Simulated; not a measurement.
# SrP6, a composed functional: a self-consistent calculation at fixed positions

Program: an electronic-structure code (development build), plane waves with its own PAW datasets. The cell is a known structure type with other elements put in, then strained and with its atoms displaced. It was generated, and needn't be a real material.

## Input

Lengths are in Å, energies in eV and positions fractional. Keys for the starting density, mixing and convergence are left out.

```yaml
crystal:
  lattice:
    - [5.256715, 0.004342, 0.056003]
    - [0.004342, 5.180792, -0.021603]
    - [0.056003, -0.021603, 5.106371]
  atoms:
    - { symbol: Sr, position: [0.996844, 0.004974, 0.011128] }
    - { symbol: P, position: [0.212154, 0.491289, 0.502002] }
    - { symbol: P, position: [0.492857, 0.21579, 0.507742] }
    - { symbol: P, position: [0.787781, 0.495644, 0.493711] }
    - { symbol: P, position: [0.497351, 0.79272, 0.508051] }
    - { symbol: P, position: [0.499202, 0.499742, 0.217897] }
    - { symbol: P, position: [0.501544, 0.507269, 0.789387] }
kpoints:
  mp_grid: { grid: [4, 4, 4], shift: [0.0, 0.5, 0.5] }
magnetization:
  spin_polarized: false
scf:
  occupations: { method: fermi_dirac }
  lower_state_search: "off"
hamiltonian:
  pseudopotentials: { kind: paw }
  xc: { exchange: r2scan, correlation: pbesol }
basis:
  ecutwfc: 500
```

## Result

- Free energy: -8121.5887 eV per cell, -1160.2270 eV per atom (its zero depends on the PAW datasets)
- Energy extrapolated to zero smearing: -8121.5149 eV per cell
- Valence electrons: 40
- k-points at the start of the run: 32
- Spin: not polarised

Electrons near each atom are the smooth valence density's integral over a sphere (radii in Å: Sr 1.40, P 1.39). The spheres may overlap, only waves up to 11 Å⁻¹ are summed, and the values aren't ionic charges.

| Atom | Electrons |
|---|---|
| Sr 1 | 7.87 |
| P 2 | 5.79 |
| P 3 | 5.89 |
| P 4 | 5.72 |
| P 5 | 5.72 |
| P 6 | 5.86 |
| P 7 | 5.83 |

Long-wave Fourier components of the smooth valence density, as its integral over the cell times exp(-iG·r), in electrons:

| h k l | d, Å | Re | Im |
|---|---|---|---|
| 1 0 0 | 5.256 | -5.43 | -0.06 |
| 0 1 0 | 5.181 | -5.40 | -0.42 |
| 0 0 1 | 5.105 | -5.52 | -0.28 |
| 1 0 1 | 3.702 | 8.38 | -0.37 |
| 1 1 0 | 3.693 | 7.99 | -0.24 |
| 1 -1 0 | 3.686 | 8.27 | 0.37 |
| 0 1 -1 | 3.652 | 8.31 | 0.32 |
| 1 0 -1 | 3.623 | 7.96 | 0.89 |
| 0 1 1 | 3.621 | 7.94 | -0.14 |
| 1 -1 1 | 3.019 | 6.74 | -0.10 |
| 1 1 1 | 3.005 | 7.05 | -0.42 |
| 1 1 -1 | 2.979 | 6.90 | 0.33 |
| 1 -1 -1 | 2.959 | 6.77 | 0.61 |
| 2 0 0 | 2.628 | 6.71 | 0.31 |

This state isn't known to be the ground state.
